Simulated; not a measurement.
# La2Cu4, PBE: a self-consistent calculation at fixed positions

Program: an electronic-structure code (development build), plane waves with its own PAW datasets. The cell is strained, with displaced atoms. It was generated, and needn't be a real material.

## Input

Lengths are in Å, energies in eV and positions fractional. Keys for the starting density, mixing and convergence are left out.

```yaml
crystal:
  lattice:
    - [2.205067, 3.858953, -0.000765]
    - [-2.310818, 3.919232, 3.888333]
    - [2.253559, -3.887726, 3.824718]
  atoms:
    - { symbol: La, position: [0.011595, 0.985573, 0.043631] }
    - { symbol: La, position: [0.001633, 0.462918, 0.518701] }
    - { symbol: Cu, position: [0.345527, 0.397803, 0.074309] }
    - { symbol: Cu, position: [0.385527, 0.915749, 0.609713] }
    - { symbol: Cu, position: [0.614635, 0.071221, 0.352914] }
    - { symbol: Cu, position: [0.628745, 0.574789, 0.961003] }
kpoints:
  mp_grid: { grid: [5, 3, 4], shift: [0.5, 0.5, 0.5] }
magnetization:
  spin_polarized: false
scf:
  occupations: { method: fermi_dirac }
  lower_state_search: "off"
hamiltonian:
  pseudopotentials: { kind: paw }
  xc: pbe
basis:
  ecutwfc: 420
```

## Result

- Free energy: -39001.4353 eV per cell, -6500.2392 eV per atom (its zero depends on the PAW datasets)
- Energy extrapolated to zero smearing: -39001.3673 eV per cell
- Valence electrons: 98
- k-points at the start of the run: 30
- Spin: not polarised

Electrons near each atom are the smooth valence density's integral over a sphere (radii in Å: La 1.40, Cu 1.40). The spheres may overlap, only waves up to 11 Å⁻¹ are summed, and the values aren't ionic charges.

| Atom | Electrons |
|---|---|
| La 1 | 8.22 |
| La 2 | 8.16 |
| Cu 3 | 18.59 |
| Cu 4 | 18.37 |
| Cu 5 | 18.54 |
| Cu 6 | 18.50 |

Long-wave Fourier components of the smooth valence density, as its integral over the cell times exp(-iG·r), in electrons:

| h k l | d, Å | Re | Im |
|---|---|---|---|
| 0 1 0 | 5.543 | 1.47 | -2.39 |
| 0 0 1 | 5.451 | 8.32 | -7.65 |
| 0 1 -1 | 3.918 | -17.3 | 0.88 |
| 1 1 -1 | 3.881 | -9.93 | 2.62 |
| 0 1 1 | 3.856 | -50.3 | -4.43 |
| 1 0 -1 | 3.852 | -8.74 | -1.58 |
| 1 0 0 | 3.851 | -33.0 | -2.11 |
| 1 1 0 | 3.850 | -7.28 | -0.95 |
| 0 2 0 | 2.771 | 34.3 | 5.54 |
| 1 2 -1 | 2.768 | -3.66 | 7.30 |
| 1 -1 0 | 2.747 | -0.71 | 1.20 |
| 1 2 0 | 2.746 | 21.1 | 5.03 |
| 1 1 -2 | 2.746 | 11.5 | -10.7 |
| 1 -1 -1 | 2.737 | 42.0 | -0.01 |

This state isn't known to be the ground state.
